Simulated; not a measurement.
# Zn2Se2O8, PBE: a self-consistent calculation at fixed positions

Program: an electronic-structure code (development build), plane waves with its own PAW datasets. The cell is a known structure type with other elements put in, then strained and with its atoms displaced. It was generated, and needn't be a real material.

## Input

Lengths are in Å, energies in eV and positions fractional. Keys for the starting density, mixing and convergence are left out.

```yaml
crystal:
  lattice:
    - [4.946855, -0.029539, -0.014375]
    - [-0.036014, 6.010516, -0.002836]
    - [-0.072411, -0.0021, 5.064675]
  atoms:
    - { symbol: Zn, position: [0.506302, 0.681684, 0.269729] }
    - { symbol: Zn, position: [0.510223, 0.31794, 0.741917] }
    - { symbol: Se, position: [0.989137, 0.164201, 0.236987] }
    - { symbol: Se, position: [0.003372, 0.82574, 0.757413] }
    - { symbol: O, position: [0.244537, 0.378754, 0.3821] }
    - { symbol: O, position: [0.735192, 0.390447, 0.101135] }
    - { symbol: O, position: [0.729566, 0.621647, 0.612967] }
    - { symbol: O, position: [0.240975, 0.599451, 0.884152] }
    - { symbol: O, position: [0.219281, 0.883657, 0.424186] }
    - { symbol: O, position: [0.79451, 0.915905, 0.062381] }
    - { symbol: O, position: [0.773436, 0.100352, 0.563309] }
    - { symbol: O, position: [0.217672, 0.106943, 0.934474] }
kpoints:
  mp_grid: { grid: [4, 3, 4], shift: [0.5, 0.5, 0.5] }
magnetization:
  spin_polarized: false
scf:
  occupations: { method: fermi_dirac }
  lower_state_search: "off"
hamiltonian:
  pseudopotentials: { kind: paw }
  xc: pbe
basis:
  ecutwfc: 420
```

## Result

- Free energy: -22101.1698 eV per cell, -1841.7642 eV per atom (its zero depends on the PAW datasets)
- Energy extrapolated to zero smearing: -22101.0941 eV per cell
- Valence electrons: 104
- k-points at the start of the run: 24
- Spin: not polarised

Electrons near each atom are the smooth valence density's integral over a sphere (radii in Å: Zn 1.40, Se 1.40, O 0.95). The spheres may overlap, only waves up to 11 Å⁻¹ are summed, and the values aren't ionic charges.

| Atom | Electrons |
|---|---|
| Zn 1 | 11.09 |
| Zn 2 | 11.11 |
| Se 3 | 15.44 |
| Se 4 | 15.32 |
| O 5 | 5.49 |
| O 6 | 5.49 |
| O 7 | 5.54 |
| O 8 | 5.48 |
| O 9 | 5.51 |
| O 10 | 5.59 |
| O 11 | 5.52 |
| O 12 | 5.54 |

Long-wave Fourier components of the smooth valence density, as its integral over the cell times exp(-iG·r), in electrons:

| h k l | d, Å | Re | Im |
|---|---|---|---|
| 0 1 0 | 6.010 | 5.56 | -0.09 |
| 0 0 1 | 5.064 | 0.32 | 0.08 |
| 1 0 0 | 4.946 | 9.91 | 1.53 |
| 0 1 -1 | 3.875 | 8.81 | -1.03 |
| 0 1 1 | 3.871 | -6.36 | -3.41 |
| 1 -1 0 | 3.842 | 21.9 | 0.20 |
| 1 1 0 | 3.797 | 23.9 | 1.32 |
| 1 0 -1 | 3.569 | 3.79 | 0.24 |
| 1 0 1 | 3.508 | 3.95 | -0.39 |
| 1 -1 -1 | 3.080 | -31.9 | -0.28 |
| 1 1 -1 | 3.058 | 32.2 | 1.62 |
| 1 -1 1 | 3.042 | 33.7 | -1.61 |
| 1 1 1 | 3.018 | -31.9 | 0.01 |
| 0 2 0 | 3.005 | -14.4 | -0.85 |

This state isn't known to be the ground state.
